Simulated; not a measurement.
# N2Au2Ca6, PBE: a self-consistent calculation at fixed positions

Program: an electronic-structure code (development build), plane waves with its own PAW datasets. The cell is a slab in vacuum. It was generated, and needn't be a real material.

## Input

Lengths are in Å, energies in eV and positions fractional. Keys for the starting density, mixing and convergence are left out.

```yaml
crystal:
  lattice:
    - [4.872812, 0.0, 0.0]
    - [0.027252, -4.843749, 0.0]
    - [0.0, 0.0, 17.294261]
  atoms:
    - { symbol: "N", position: [0.500942, 0.505298, 0.072623] }
    - { symbol: "N", position: [0.478879, 0.493661, 0.350711] }
    - { symbol: Au, position: [0.020476, 0.005496, 0.208164] }
    - { symbol: Au, position: [0.003628, 0.011241, 0.496] }
    - { symbol: Ca, position: [0.501215, 0.495275, 0.213156] }
    - { symbol: Ca, position: [0.496284, 0.499062, 0.489788] }
    - { symbol: Ca, position: [0.511637, 0.992712, 0.067398] }
    - { symbol: Ca, position: [0.488645, 0.99295, 0.353992] }
    - { symbol: Ca, position: [0.010189, 0.484617, 0.068549] }
    - { symbol: Ca, position: [0.01489, 0.490252, 0.344614] }
kpoints:
  mp_grid: { grid: [4, 4, 1], shift: [0.5, 0.5, 0.0] }
magnetization:
  spin_polarized: false
scf:
  occupations: { method: fermi_dirac }
  lower_state_search: "off"
hamiltonian:
  pseudopotentials: { kind: paw }
  xc: pbe
basis:
  ecutwfc: 420
```

## Result

- Free energy: -37973.4117 eV per cell, -3797.3412 eV per atom (its zero depends on the PAW datasets)
- Energy extrapolated to zero smearing: -37973.3200 eV per cell
- Valence electrons: 108
- k-points at the start of the run: 8
- Spin: not polarised

Electrons near each atom are the smooth valence density's integral over a sphere (radii in Å: N 1.02, Au 1.40, Ca 1.40). The spheres may overlap, only waves up to 11 Å⁻¹ are summed, and the values aren't ionic charges.

| Atom | Electrons |
|---|---|
| N 1 | 4.68 |
| N 2 | 4.78 |
| Au 3 | 17.74 |
| Au 4 | 17.71 |
| Ca 5 | 8.54 |
| Ca 6 | 8.40 |
| Ca 7 | 8.50 |
| Ca 8 | 8.52 |
| Ca 9 | 8.49 |
| Ca 10 | 8.55 |

Long-wave Fourier components of the smooth valence density, as the integral over the cell of the density times exp(-iG·r), in electrons:

| h k l | d, Å | Re | Im |
|---|---|---|---|
| 0 0 1 | 17.294 | -13.5 | -58.8 |
| 0 0 2 | 8.647 | 10.9 | -6.74 |
| 0 0 3 | 5.765 | -16.1 | -11.7 |
| 1 0 0 | 4.873 | 6.96 | -4.31 |
| 0 1 0 | 4.844 | 7.03 | -2.47 |
| 1 0 1 | 4.690 | -10.4 | -0.89 |
| 1 0 -1 | 4.690 | -3.68 | 3.27 |
| 0 1 1 | 4.664 | -8.74 | -0.64 |
| 0 1 -1 | 4.664 | -6.49 | 2.49 |
| 0 0 4 | 4.324 | 15.4 | -7.61 |
| 1 0 2 | 4.245 | -0.03 | -3.77 |
| 1 0 -2 | 4.245 | -1.72 | 7.22 |
| 0 1 2 | 4.226 | 0.58 | -5.37 |
| 0 1 -2 | 4.226 | 0.96 | 4.47 |

This state isn't known to be the ground state.
